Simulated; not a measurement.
# Br6Cs2Na2, PBE with spin-orbit coupling: a self-consistent calculation at fixed positions

Program: an electronic-structure code (development build), plane waves with its own PAW datasets. The cell is a known structure type with other elements put in, at an estimated volume. It was generated, and needn't be a real material.

## Input

Lengths are in Å, energies in eV and positions fractional. Keys for the starting density, mixing and convergence are left out.

```yaml
crystal:
  lattice:
    - [3.794221, 6.571781, 0.0]
    - [-3.794221, 6.571781, 0.0]
    - [0.0, 0.0, 6.3307]
  atoms:
    - { symbol: Br, position: [0.1571, 0.1571, 0.25] }
    - { symbol: Br, position: [0.8429, 0.3142, 0.75] }
    - { symbol: Br, position: [0.6858, 0.1571, 0.25] }
    - { symbol: Br, position: [0.8429, 0.8429, 0.75] }
    - { symbol: Br, position: [0.1571, 0.6858, 0.25] }
    - { symbol: Br, position: [0.3142, 0.8429, 0.75] }
    - { symbol: Cs, position: [0.6667, 0.6666, 0.25] }
    - { symbol: Cs, position: [0.3334, 0.3333, 0.75] }
    - { symbol: Na, position: [0.0, 0.0, 0.0] }
    - { symbol: Na, position: [0.0, 0.0, 0.5] }
kpoints:
  mp_grid: { grid: [3, 3, 3], shift: [0.0, 0.0, 0.0] }
magnetization:
  noncollinear: true
  spin_orbit: true
scf:
  occupations: { method: fermi_dirac, width: 0.0293 }
hamiltonian:
  pseudopotentials: { kind: paw_fr }
  xc: pbe
basis:
  ecutwfc: 420
```

## Result

- Free energy: -31034.7591 eV per cell, -3103.4759 eV per atom (its zero depends on the PAW datasets)
- Energy extrapolated to zero smearing: -31034.7369 eV per cell
- Valence electrons: 78
- k-points at the start of the run: 8
- Spin: spinor wavefunctions, with every site's spin moment under 0.01 μB

Electrons near each atom are the smooth valence density's integral over a sphere (radii in Å: Br 1.40, Cs 1.40, Na 1.40). The spheres may overlap, only waves up to 11 Å⁻¹ are summed, and the values aren't ionic charges.

| Atom | Electrons |
|---|---|
| Br 1 | 6.04 |
| Br 2 | 6.04 |
| Br 3 | 6.04 |
| Br 4 | 6.04 |
| Br 5 | 6.04 |
| Br 6 | 6.04 |
| Cs 7 | 6.68 |
| Cs 8 | 6.68 |
| Na 9 | 8.69 |
| Na 10 | 8.69 |

Long-wave Fourier components of the smooth valence density, as its integral over the cell times exp(-iG·r), in electrons:

| h k l | d, Å | Re | Im |
|---|---|---|---|
| 0 1 0 | 6.572 | 17.9 | 0.00 |
| 1 0 0 | 6.572 | 17.9 | 0.00 |
| 1 1 0 | 6.572 | 17.9 | 0.00 |
| 0 1 1 | 4.559 | 1.99 | 0.00 |
| 0 1 -1 | 4.559 | -1.99 | 0.00 |
| 1 0 1 | 4.559 | 1.99 | 0.00 |
| 1 0 -1 | 4.559 | -1.99 | 0.00 |
| 1 1 1 | 4.559 | -1.99 | 0.00 |
| 1 1 -1 | 4.559 | 1.99 | 0.00 |
| 1 -1 0 | 3.794 | 15.4 | -0.01 |
| 1 2 0 | 3.794 | 15.4 | 0.00 |
| 2 1 0 | 3.794 | 15.4 | 0.00 |
| 0 2 0 | 3.286 | 0.35 | 0.00 |
| 2 0 0 | 3.286 | 0.35 | 0.00 |

This state isn't known to be the ground state.
